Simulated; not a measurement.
# Mo, r2SCAN: a self-consistent calculation at fixed positions

Program: an electronic-structure code (development build), plane waves with its own PAW datasets. The system is an isolated atom, molecule or cluster in a periodic box.

## Input

Lengths are in Å, energies in eV and positions fractional. Keys for the starting density, mixing and convergence are left out.

```yaml
crystal:
  lattice:
    - [9.680211, 0.0, 0.0]
    - [0.0, 9.680211, 0.0]
    - [0.0, 0.0, 9.680211]
  atoms:
    - { symbol: Mo, position: [0.5, 0.5, 0.5], spin: 6.0 }
kpoints:
  mp_grid: { grid: [1, 1, 1], shift: [0.0, 0.0, 0.0] }
magnetization:
  spin_polarized: true
scf:
  occupations: { method: fermi_dirac }
hamiltonian:
  pseudopotentials: { kind: paw }
  xc: r2scan
basis:
  ecutwfc: 500
```

## Result

- Free energy: -4961.9744 eV per cell, -4961.9744 eV per atom (its zero depends on the PAW datasets)
- Energy extrapolated to zero smearing: -4961.9744 eV per cell
- Valence electrons: 14
- k-points at the start of the run: 1
- Spin: collinear
- Total spin moment of the cell: about 6.0 μB

Electrons near each atom are the smooth valence density's integral over a sphere (radii in Å: Mo 1.40). The spheres may overlap, only waves up to 11 Å⁻¹ are summed, and the values aren't ionic charges. The spin moments are the program's own, from other spheres that don't overlap.

| Atom | Electrons | Spin moment, μB |
|---|---|---|
| Mo 1 | 12.25 | 5.99 |

Long-wave Fourier components of the smooth valence density, as its integral over the cell times exp(-iG·r), in electrons:

| h k l | d, Å | Re | Im |
|---|---|---|---|
| 0 0 1 | 9.680 | -13.1 | 0.00 |
| 0 1 0 | 9.680 | -13.1 | 0.00 |
| 1 0 0 | 9.680 | -13.1 | 0.00 |
| 0 1 1 | 6.845 | 12.3 | 0.00 |
| 0 1 -1 | 6.845 | 12.3 | 0.00 |
| 1 0 1 | 6.845 | 12.3 | 0.00 |
| 1 0 -1 | 6.845 | 12.3 | 0.00 |
| 1 1 0 | 6.845 | 12.3 | 0.00 |
| 1 -1 0 | 6.845 | 12.3 | 0.00 |
| 1 1 1 | 5.589 | -11.5 | 0.00 |
| 1 1 -1 | 5.589 | -11.5 | 0.00 |
| 1 -1 1 | 5.589 | -11.5 | 0.00 |
| 1 -1 -1 | 5.589 | -11.5 | 0.00 |
| 0 0 2 | 4.840 | 10.9 | 0.00 |

This state isn't known to be the ground state.
